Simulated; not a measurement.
# CoSbSr2O6, PBE +U: a self-consistent calculation at fixed positions

Program: an electronic-structure code (development build), plane waves with its own PAW datasets. The cell is a known structure type with other elements put in, at an estimated volume. It was generated, and needn't be a real material.

## Input

Lengths are in Å, energies in eV and positions fractional. Keys for the starting density, mixing and convergence are left out.

```yaml
crystal:
  lattice:
    - [0.0, 3.90347035, 3.90347035]
    - [3.90347035, 0.0, 3.90347035]
    - [3.90347035, 3.90347035, 0.0]
  symmetry: { detect: false, time_reversal: true }
  atoms:
    - { symbol: Co, position: [0.0, 0.0, 0.0], spin: 4.0 }
    - { symbol: Sb, position: [0.5, 0.5, 0.5] }
    - { symbol: Sr, position: [0.25, 0.25, 0.25] }
    - { symbol: Sr, position: [0.75, 0.75, 0.75] }
    - { symbol: O, position: [0.753620474, 0.246379526, 0.246379526] }
    - { symbol: O, position: [0.246379526, 0.753620474, 0.753620474] }
    - { symbol: O, position: [0.246379526, 0.753620474, 0.246379526] }
    - { symbol: O, position: [0.753620474, 0.246379526, 0.753620474] }
    - { symbol: O, position: [0.246379526, 0.246379526, 0.753620474] }
    - { symbol: O, position: [0.753620474, 0.753620474, 0.246379526] }
kpoints:
  mp_grid: { grid: [4, 4, 4], shift: [0.0, 0.0, 0.0] }
magnetization:
  spin_polarized: true
scf:
  occupations: { method: fermi_dirac, width: 0.0219 }
hamiltonian:
  pseudopotentials: { kind: paw }
  xc: pbe
  hubbard:
    projectors: all-electron-ortho-atomic
    sites: [{ species: Co, l: d, u_eff: 6.58 }]
basis:
  ecutwfc: 420
```

## Result

- Free energy: -22104.7447 eV per cell, -2210.4745 eV per atom (its zero depends on the PAW datasets)
- Energy extrapolated to zero smearing: -22104.7428 eV per cell
- Valence electrons: 88
- k-points at the start of the run: 36
- Spin: collinear
- Total spin moment of the cell: about 2.0 μB

Electrons near each atom are the smooth valence density's integral over a sphere (radii in Å: Co 1.39, Sb 1.40, Sr 1.40, O 0.95). The spheres may overlap, only waves up to 11 Å⁻¹ are summed, and the values aren't ionic charges. The spin moments are the program's own, from other spheres that don't overlap.

| Atom | Electrons | Spin moment, μB |
|---|---|---|
| Co 1 | 17.52 | 2.15 |
| Sb 2 | 14.08 | 0.02 |
| Sr 3 | 8.07 | 0.00 |
| Sr 4 | 8.07 | 0.00 |
| O 5 | 5.75 | -0.06 |
| O 6 | 5.75 | -0.06 |
| O 7 | 5.75 | -0.06 |
| O 8 | 5.75 | -0.06 |
| O 9 | 5.75 | -0.07 |
| O 10 | 5.75 | -0.07 |

Eigenvalues of the Hubbard occupation matrices (spin up; spin down):

- Co 1 3d: 0.85 0.87 1.00 1.00 1.00; 0.07 0.17 0.17 0.99 0.99

Long-wave Fourier components of the smooth valence density, as its integral over the cell times exp(-iG·r), in electrons:

| h k l | d, Å | Re | Im |
|---|---|---|---|
| 0 0 1 | 4.507 | 3.91 | 0.00 |
| 0 1 0 | 4.507 | 3.91 | 0.00 |
| 1 0 0 | 4.507 | 3.92 | 0.00 |
| 1 1 1 | 4.507 | 3.91 | 0.00 |
| 0 1 1 | 3.904 | 22.3 | 0.00 |
| 1 0 1 | 3.904 | 22.3 | 0.00 |
| 1 1 0 | 3.904 | 22.3 | 0.00 |
| 0 1 -1 | 2.760 | 19.7 | 0.00 |
| 1 0 -1 | 2.760 | 19.8 | 0.00 |
| 1 1 2 | 2.760 | 19.7 | 0.00 |
| 1 2 1 | 2.760 | 19.7 | 0.00 |
| 1 -1 0 | 2.760 | 19.8 | 0.00 |
| 2 1 1 | 2.760 | 19.8 | 0.00 |
| 0 1 2 | 2.354 | 3.55 | 0.00 |

This state isn't known to be the ground state.
